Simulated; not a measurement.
# BeK4As2, a composed functional: a self-consistent calculation at fixed positions

Program: an electronic-structure code (development build), plane waves with its own PAW datasets. The cell is strained, with displaced atoms. It was generated, and needn't be a real material.

## Input

Lengths are in Å, energies in eV and positions fractional. Keys for the starting density, mixing and convergence are left out.

```yaml
crystal:
  lattice:
    - [2.837458, 5.058144, -0.037657]
    - [-2.852806, 5.067005, 0.013537]
    - [-0.072386, -3.396128, 8.708792]
  atoms:
    - { symbol: Be, position: [0.052155, 0.002662, 0.023366] }
    - { symbol: K, position: [0.388946, 0.350342, 0.106984] }
    - { symbol: K, position: [0.637317, 0.603926, 0.888629] }
    - { symbol: As, position: [0.04557, 0.060022, 0.241976] }
    - { symbol: As, position: [0.889983, 0.963389, 0.759436] }
    - { symbol: K, position: [0.171376, 0.200992, 0.583149] }
    - { symbol: K, position: [0.809244, 0.765022, 0.356234] }
kpoints:
  mp_grid: { grid: [4, 4, 2], shift: [0.0, 0.0, 0.5] }
magnetization:
  spin_polarized: false
scf:
  occupations: { method: fermi_dirac }
  lower_state_search: "off"
hamiltonian:
  pseudopotentials: { kind: paw }
  xc: { exchange: rpw86, correlation: pbe }
basis:
  ecutwfc: 420
```

## Result

- Free energy: -16096.8886 eV per cell, -2299.5555 eV per atom (its zero depends on the PAW datasets)
- Energy extrapolated to zero smearing: -16096.8854 eV per cell
- Valence electrons: 68
- k-points at the start of the run: 16
- Spin: not polarised

Electrons near each atom are the smooth valence density's integral over a sphere (radii in Å: Be 1.31, K 1.40, As 1.40). The spheres may overlap, only waves up to 11 Å⁻¹ are summed, and the values aren't ionic charges.

| Atom | Electrons |
|---|---|
| Be 1 | 1.99 |
| K 2 | 7.84 |
| K 3 | 7.84 |
| As 4 | 14.18 |
| As 5 | 13.92 |
| K 6 | 7.85 |
| K 7 | 7.83 |

Long-wave Fourier components of the smooth valence density, as its integral over the cell times exp(-iG·r), in electrons:

| h k l | d, Å | Re | Im |
|---|---|---|---|
| 0 0 1 | 8.700 | 3.81 | -2.32 |
| 1 1 -1 | 4.974 | 14.9 | 1.90 |
| 0 1 0 | 4.891 | 19.1 | -2.94 |
| 1 0 0 | 4.851 | 19.6 | 5.28 |
| 1 1 0 | 4.712 | 8.10 | 0.04 |
| 1 0 -1 | 4.659 | 0.47 | 4.27 |
| 0 1 -1 | 4.622 | -1.70 | 0.31 |
| 0 0 2 | 4.350 | -19.5 | 0.69 |
| 1 1 -2 | 4.009 | -20.3 | -3.62 |
| 0 1 1 | 3.978 | -11.3 | 0.08 |
| 1 0 1 | 3.912 | -17.8 | -0.68 |
| 1 0 -2 | 3.626 | -0.46 | -8.07 |
| 1 1 1 | 3.625 | 3.83 | 2.37 |
| 0 1 -2 | 3.575 | -2.16 | -0.82 |

This state isn't known to be the ground state.
